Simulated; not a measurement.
# Cl2Bi4O8Yb2, r2SCAN: a self-consistent calculation at fixed positions

Program: an electronic-structure code (development build), plane waves with its own PAW datasets. The cell is strained, with displaced atoms. It was generated, and needn't be a real material.

## Input

Lengths are in Å, energies in eV and positions fractional. Keys for the starting density, mixing and convergence are left out.

```yaml
crystal:
  lattice:
    - [7.508139, 0.003094, -0.060627]
    - [0.001547, 3.760804, 0.026075]
    - [-0.070146, 0.060337, 8.761436]
  atoms:
    - { symbol: Cl, position: [0.006193, 0.997583, 0.495551] }
    - { symbol: Cl, position: [0.492801, 0.001927, 0.51161] }
    - { symbol: Bi, position: [0.262927, 0.489607, 0.714741] }
    - { symbol: Bi, position: [0.759286, 0.481923, 0.722548] }
    - { symbol: Bi, position: [0.264609, 0.499124, 0.280415] }
    - { symbol: Bi, position: [0.752525, 0.476185, 0.28921] }
    - { symbol: O, position: [0.255814, 0.993933, 0.849128] }
    - { symbol: O, position: [0.757706, 0.031436, 0.835934] }
    - { symbol: O, position: [0.994034, 0.486792, 0.847216] }
    - { symbol: O, position: [0.496716, 0.531692, 0.850814] }
    - { symbol: O, position: [0.255719, 0.007176, 0.15035] }
    - { symbol: O, position: [0.747107, 0.991823, 0.163305] }
    - { symbol: O, position: [0.008629, 0.508684, 0.149801] }
    - { symbol: O, position: [0.503646, 0.515406, 0.156551] }
    - { symbol: Yb, position: [0.008285, 0.003605, 0.002261], spin: 1.0 }
    - { symbol: Yb, position: [0.507794, 0.005479, 0.017316], spin: -1.0 }
kpoints:
  mp_grid: { grid: [3, 5, 2], shift: [0.5, 0.0, 0.0] }
magnetization:
  spin_polarized: true
scf:
  occupations: { method: fermi_dirac }
hamiltonian:
  pseudopotentials: { kind: paw }
  xc: r2scan
basis:
  ecutwfc: 500
```

## Result

- Free energy: -83983.0567 eV per cell, -5248.9410 eV per atom (its zero depends on the PAW datasets)
- Energy extrapolated to zero smearing: -83983.0506 eV per cell
- Valence electrons: 170
- k-points at the start of the run: 16
- Spin: collinear
- Total spin moment of the cell: about 0.0 μB

Electrons near each atom are the smooth valence density's integral over a sphere (radii in Å: Cl 1.28, Bi 1.40, O 0.95, Yb 1.40). The spheres may overlap, only waves up to 11 Å⁻¹ are summed, and the values aren't ionic charges. The spin moments are the program's own, from other spheres that don't overlap.

| Atom | Electrons | Spin moment, μB |
|---|---|---|
| Cl 1 | 6.24 | 0.00 |
| Cl 2 | 6.25 | 0.00 |
| Bi 3 | 12.78 | 0.00 |
| Bi 4 | 13.05 | 0.00 |
| Bi 5 | 12.84 | 0.00 |
| Bi 6 | 12.77 | 0.00 |
| O 7 | 5.75 | -0.01 |
| O 8 | 5.83 | 0.00 |
| O 9 | 5.79 | 0.02 |
| O 10 | 5.76 | -0.02 |
| O 11 | 5.81 | 0.00 |
| O 12 | 5.80 | 0.00 |
| O 13 | 5.75 | 0.02 |
| O 14 | 5.84 | -0.01 |
| Yb 15 | 22.08 | 0.91 |
| Yb 16 | 22.13 | -0.91 |

Long-wave Fourier components of the smooth valence density, as its integral over the cell times exp(-iG·r), in electrons:

| h k l | d, Å | Re | Im |
|---|---|---|---|
| 0 0 1 | 8.760 | 47.2 | -2.33 |
| 1 0 0 | 7.507 | -1.51 | -0.62 |
| 1 0 -1 | 5.746 | 0.66 | -3.04 |
| 1 0 1 | 5.656 | -0.09 | 2.00 |
| 0 0 2 | 4.380 | -5.49 | -4.27 |
| 1 0 -2 | 3.810 | 3.41 | -6.31 |
| 0 1 0 | 3.760 | 7.87 | -3.58 |
| 1 0 2 | 3.757 | -0.30 | 2.33 |
| 2 0 0 | 3.754 | 7.80 | 1.87 |
| 0 1 1 | 3.473 | 34.9 | -2.05 |
| 2 0 -1 | 3.471 | 37.2 | -1.87 |
| 0 1 -1 | 3.438 | 32.8 | 1.96 |
| 2 0 1 | 3.430 | 32.2 | -6.10 |
| 1 1 0 | 3.364 | 2.91 | -1.67 |

This state isn't known to be the ground state.
